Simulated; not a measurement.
# Ta5As3Ge, r2SCAN: a self-consistent calculation at fixed positions

Program: an electronic-structure code (development build), plane waves with its own PAW datasets. The cell is a crystal's, with a point defect. It was generated, and needn't be a real material.

## Input

Lengths are in Å, energies in eV and positions fractional. Keys for the starting density, mixing and convergence are left out.

```yaml
crystal:
  lattice:
    - [0.002132, 0.021524, 3.325143]
    - [4.844636, -4.934688, 1.634873]
    - [4.877136, 4.969321, -1.628781]
  atoms:
    - { symbol: Ta, position: [0.979351, 0.991416, 0.989372] }
    - { symbol: As, position: [0.293601, 0.764129, 0.32795] }
    - { symbol: As, position: [0.024062, 0.668214, 0.779667] }
    - { symbol: Ge, position: [0.729657, 0.221123, 0.662017] }
    - { symbol: As, position: [0.969086, 0.318107, 0.228913] }
    - { symbol: Ta, position: [0.365976, 0.938974, 0.665346] }
    - { symbol: Ta, position: [0.304179, 0.329992, 0.929183] }
    - { symbol: Ta, position: [0.61798, 0.057124, 0.303254] }
    - { symbol: Ta, position: [0.700275, 0.672647, 0.066166] }
kpoints:
  mp_grid: { grid: [6, 3, 3], shift: [0.0, 0.0, 0.5] }
magnetization:
  spin_polarized: false
scf:
  occupations: { method: fermi_dirac, width: 0.0127 }
  lower_state_search: "off"
hamiltonian:
  pseudopotentials: { kind: paw }
  xc: r2scan
basis:
  ecutwfc: 500
```

## Result

- Free energy: -68621.7535 eV per cell, -7624.6393 eV per atom (its zero depends on the PAW datasets)
- Energy extrapolated to zero smearing: -68621.7515 eV per cell
- Valence electrons: 124
- k-points at the start of the run: 28
- Spin: not polarised

Electrons near each atom are the smooth valence density's integral over a sphere (radii in Å: Ta 1.40, As 1.40, Ge 1.40). The spheres may overlap, only waves up to 11 Å⁻¹ are summed, and the values aren't ionic charges.

| Atom | Electrons |
|---|---|
| Ta 1 | 11.60 |
| As 2 | 14.53 |
| As 3 | 14.55 |
| Ge 4 | 13.40 |
| As 5 | 14.50 |
| Ta 6 | 11.44 |
| Ta 7 | 11.39 |
| Ta 8 | 11.51 |
| Ta 9 | 11.51 |

Long-wave Fourier components of the smooth valence density, as its integral over the cell times exp(-iG·r), in electrons:

| h k l | d, Å | Re | Im |
|---|---|---|---|
| 0 0 1 | 6.970 | 13.5 | -1.14 |
| 0 1 0 | 6.921 | 12.7 | 1.41 |
| 0 1 -1 | 4.962 | -9.42 | 1.18 |
| 0 1 1 | 4.861 | -10.0 | 0.32 |
| 0 0 2 | 3.485 | -23.7 | 0.24 |
| 0 2 0 | 3.460 | -22.8 | -1.68 |
| 1 0 0 | 3.165 | 9.03 | 0.87 |
| 1 1 0 | 3.147 | 4.90 | 0.11 |
| 1 0 -1 | 3.145 | 11.5 | -0.94 |
| 1 1 -1 | 3.141 | 8.08 | 3.59 |
| 0 1 -2 | 3.139 | 12.0 | 3.17 |
| 0 2 -1 | 3.125 | -4.27 | -2.15 |
| 0 1 2 | 3.087 | -8.13 | -1.72 |
| 0 2 1 | 3.074 | 11.4 | 2.62 |

This state isn't known to be the ground state.
